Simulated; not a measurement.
# SbSn, PBE with spin-orbit coupling: a self-consistent calculation at fixed positions

Program: an electronic-structure code (development build), plane waves with its own PAW datasets. The cell is a known structure type with other elements put in, then strained and with its atoms displaced. It was generated, and needn't be a real material.

## Input

Lengths are in Å, energies in eV and positions fractional. Keys for the starting density, mixing and convergence are left out.

```yaml
crystal:
  lattice:
    - [-0.019252, 2.867593, 2.872731]
    - [2.836107, -0.111422, 2.9649]
    - [2.779422, 2.903077, -0.054737]
  atoms:
    - { symbol: Sb, position: [0.991945, 0.942123, 0.056054] }
    - { symbol: Sn, position: [0.415916, 0.542311, 0.525693] }
kpoints:
  mp_grid: { grid: [5, 5, 5], shift: [0.0, 0.0, 0.5] }
magnetization:
  noncollinear: true
  spin_orbit: true
scf:
  occupations: { method: fermi_dirac, width: 0.05 }
hamiltonian:
  pseudopotentials: { kind: paw_fr }
  xc: pbe
basis:
  ecutwfc: 420
```

## Result

- Free energy: -12512.4427 eV per cell, -6256.2213 eV per atom (its zero depends on the PAW datasets)
- Energy extrapolated to zero smearing: -12512.4408 eV per cell
- Valence electrons: 29
- k-points at the start of the run: 63
- Spin: spinor wavefunctions, with every site's spin moment under 0.01 μB

Electrons near each atom are the smooth valence density's integral over a sphere (radii in Å: Sb 1.40, Sn 1.40). The spheres may overlap, only waves up to 11 Å⁻¹ are summed, and the values aren't ionic charges.

| Atom | Electrons |
|---|---|
| Sb 1 | 13.34 |
| Sn 2 | 12.44 |

Long-wave Fourier components of the smooth valence density, as its integral over the cell times exp(-iG·r), in electrons:

| h k l | d, Å | Re | Im |
|---|---|---|---|
| 0 1 0 | 3.446 | 0.47 | 5.90 |
| 0 0 1 | 3.356 | 0.31 | -1.92 |
| 1 0 0 | 3.308 | 1.97 | -3.96 |
| 1 1 1 | 3.278 | 0.81 | -0.28 |
| 1 1 0 | 2.943 | 15.7 | 5.60 |
| 1 0 1 | 2.938 | 15.8 | 0.27 |
| 0 1 1 | 2.817 | 15.4 | -3.09 |
| 0 1 -1 | 2.133 | 10.4 | 3.54 |
| 1 -1 0 | 2.060 | 9.51 | 2.00 |
| 1 2 1 | 2.047 | 10.7 | 1.58 |
| 2 1 1 | 2.029 | 10.2 | 3.79 |
| 1 0 -1 | 2.023 | 9.51 | 5.68 |
| 1 1 2 | 2.007 | 10.8 | -1.98 |
| 1 -1 1 | 1.805 | 0.40 | -5.80 |

This state isn't known to be the ground state.
